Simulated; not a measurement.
# Co3NiAs4, r2SCAN: a self-consistent calculation at fixed positions

Program: an electronic-structure code (development build), plane waves with its own PAW datasets. The cell is a crystal's, with a point defect. It was generated, and needn't be a real material.

## Input

Lengths are in Å, energies in eV and positions fractional. Keys for the starting density, mixing and convergence are left out.

```yaml
crystal:
  lattice:
    - [5.202924, -0.040708, 0.042383]
    - [-0.045188, 5.74992, 0.039732]
    - [0.027971, 0.023621, 3.376846]
  atoms:
    - { symbol: Co, position: [0.003457, 0.192332, 0.252171] }
    - { symbol: Ni, position: [0.001584, 0.82373, 0.762508] }
    - { symbol: Co, position: [0.495625, 0.314, 0.248522] }
    - { symbol: Co, position: [0.498415, 0.694466, 0.735218] }
    - { symbol: As, position: [0.186913, 0.587609, 0.237763] }
    - { symbol: As, position: [0.790165, 0.409205, 0.751188] }
    - { symbol: As, position: [0.69398, 0.935192, 0.250559] }
    - { symbol: As, position: [0.3054, 0.059693, 0.759585] }
kpoints:
  mp_grid: { grid: [4, 3, 5], shift: [0.0, 0.5, 0.5] }
magnetization:
  spin_polarized: false
scf:
  occupations: { method: fermi_dirac }
  lower_state_search: "off"
hamiltonian:
  pseudopotentials: { kind: paw }
  xc: r2scan
basis:
  ecutwfc: 500
```

## Result

- Free energy: -40699.0613 eV per cell, -5087.3827 eV per atom (its zero depends on the PAW datasets)
- Energy extrapolated to zero smearing: -40698.9867 eV per cell
- Valence electrons: 129
- k-points at the start of the run: 31
- Spin: not polarised

Electrons near each atom are the smooth valence density's integral over a sphere (radii in Å: Co 1.39, Ni 1.38, As 1.40). The spheres may overlap, only waves up to 11 Å⁻¹ are summed, and the values aren't ionic charges.

| Atom | Electrons |
|---|---|
| Co 1 | 17.36 |
| Ni 2 | 18.40 |
| Co 3 | 17.31 |
| Co 4 | 17.32 |
| As 5 | 14.49 |
| As 6 | 14.52 |
| As 7 | 14.59 |
| As 8 | 14.71 |

Long-wave Fourier components of the smooth valence density, as its integral over the cell times exp(-iG·r), in electrons:

| h k l | d, Å | Re | Im |
|---|---|---|---|
| 0 1 0 | 5.749 | 3.53 | 0.73 |
| 1 0 0 | 5.202 | 0.36 | -0.50 |
| 1 -1 0 | 3.888 | 5.60 | -1.13 |
| 1 1 0 | 3.827 | 11.5 | 0.21 |
| 0 0 1 | 3.376 | 1.35 | 0.90 |
| 0 1 1 | 2.929 | -28.4 | 2.45 |
| 0 1 -1 | 2.894 | 29.4 | -2.37 |
| 0 2 0 | 2.874 | -13.1 | 4.06 |
| 1 0 1 | 2.854 | 1.63 | -1.49 |
| 1 0 -1 | 2.811 | 2.43 | -0.91 |
| 2 0 0 | 2.601 | 19.5 | -2.04 |
| 1 1 1 | 2.559 | 29.9 | 5.66 |
| 1 -1 1 | 2.553 | 29.2 | -1.78 |
| 1 -1 -1 | 2.546 | -30.2 | -2.96 |

This state isn't known to be the ground state.
